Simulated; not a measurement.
# Na2O8Pt6, BLYP: a self-consistent calculation at fixed positions

Program: an electronic-structure code (development build), plane waves with its own PAW datasets. The cell matches entry 1539928 of the Crystallography Open Database, at 1.017 times its volume per atom.

## Input

Lengths are in Å, energies in eV and positions fractional. Keys for the starting density, mixing and convergence are left out.

```yaml
crystal:
  lattice:
    - [5.721183, 0.0, 0.0]
    - [0.0, 5.721183, 0.0]
    - [0.0, 0.0, 5.721183]
  atoms:
    - { symbol: Na, position: [0.0, 0.0, 0.0] }
    - { symbol: Na, position: [0.5, 0.5, 0.5] }
    - { symbol: O, position: [0.25, 0.25, 0.25] }
    - { symbol: O, position: [0.25, 0.75, 0.75] }
    - { symbol: O, position: [0.75, 0.75, 0.25] }
    - { symbol: O, position: [0.75, 0.25, 0.75] }
    - { symbol: O, position: [0.75, 0.75, 0.75] }
    - { symbol: O, position: [0.75, 0.25, 0.25] }
    - { symbol: O, position: [0.25, 0.25, 0.75] }
    - { symbol: O, position: [0.25, 0.75, 0.25] }
    - { symbol: Pt, position: [0.25, 0.0, 0.5] }
    - { symbol: Pt, position: [0.5, 0.75, 0.0] }
    - { symbol: Pt, position: [0.75, 0.0, 0.5] }
    - { symbol: Pt, position: [0.5, 0.25, 0.0] }
    - { symbol: Pt, position: [0.0, 0.5, 0.75] }
    - { symbol: Pt, position: [0.0, 0.5, 0.25] }
kpoints:
  mp_grid: { grid: [3, 3, 3], shift: [0.0, 0.0, 0.0] }
magnetization:
  spin_polarized: false
scf:
  occupations: { method: fermi_dirac }
  lower_state_search: "off"
hamiltonian:
  pseudopotentials: { kind: paw }
  xc: blyp
basis:
  ecutwfc: 420
```

## Result

- Free energy: -82821.6789 eV per cell, -5176.3549 eV per atom (its zero depends on the PAW datasets)
- Energy extrapolated to zero smearing: -82821.6520 eV per cell
- Valence electrons: 174
- k-points at the start of the run: 4
- Spin: not polarised

Electrons near each atom are the smooth valence density's integral over a sphere (radii in Å: Na 1.40, O 0.95, Pt 1.40). The spheres may overlap, only waves up to 11 Å⁻¹ are summed, and the values aren't ionic charges.

| Atom | Electrons |
|---|---|
| Na 1 | 8.46 |
| Na 2 | 8.46 |
| O 3 | 5.75 |
| O 4 | 5.75 |
| O 5 | 5.75 |
| O 6 | 5.75 |
| O 7 | 5.75 |
| O 8 | 5.75 |
| O 9 | 5.75 |
| O 10 | 5.75 |
| Pt 11 | 17.25 |
| Pt 12 | 17.25 |
| Pt 13 | 17.25 |
| Pt 14 | 17.25 |
| Pt 15 | 17.25 |
| Pt 16 | 17.25 |

Long-wave Fourier components of the smooth valence density, as its integral over the cell times exp(-iG·r), in electrons:

| h k l | d, Å | Re | Im |
|---|---|---|---|
| 0 1 1 | 4.045 | -11.8 | 0.00 |
| 0 1 -1 | 4.045 | -11.8 | 0.00 |
| 1 0 1 | 4.045 | -11.8 | 0.00 |
| 1 0 -1 | 4.045 | -11.8 | 0.00 |
| 1 1 0 | 4.045 | -11.8 | 0.00 |
| 1 -1 0 | 4.045 | -11.8 | 0.00 |
| 0 0 2 | 2.861 | -0.04 | 0.00 |
| 0 2 0 | 2.861 | -0.04 | 0.00 |
| 2 0 0 | 2.861 | -0.04 | 0.00 |
| 0 1 2 | 2.559 | 36.5 | 0.00 |
| 0 1 -2 | 2.559 | 36.5 | 0.00 |
| 0 2 1 | 2.559 | -36.5 | 0.00 |
| 0 2 -1 | 2.559 | -36.5 | 0.00 |
| 1 0 2 | 2.559 | -36.5 | 0.00 |

This state isn't known to be the ground state.
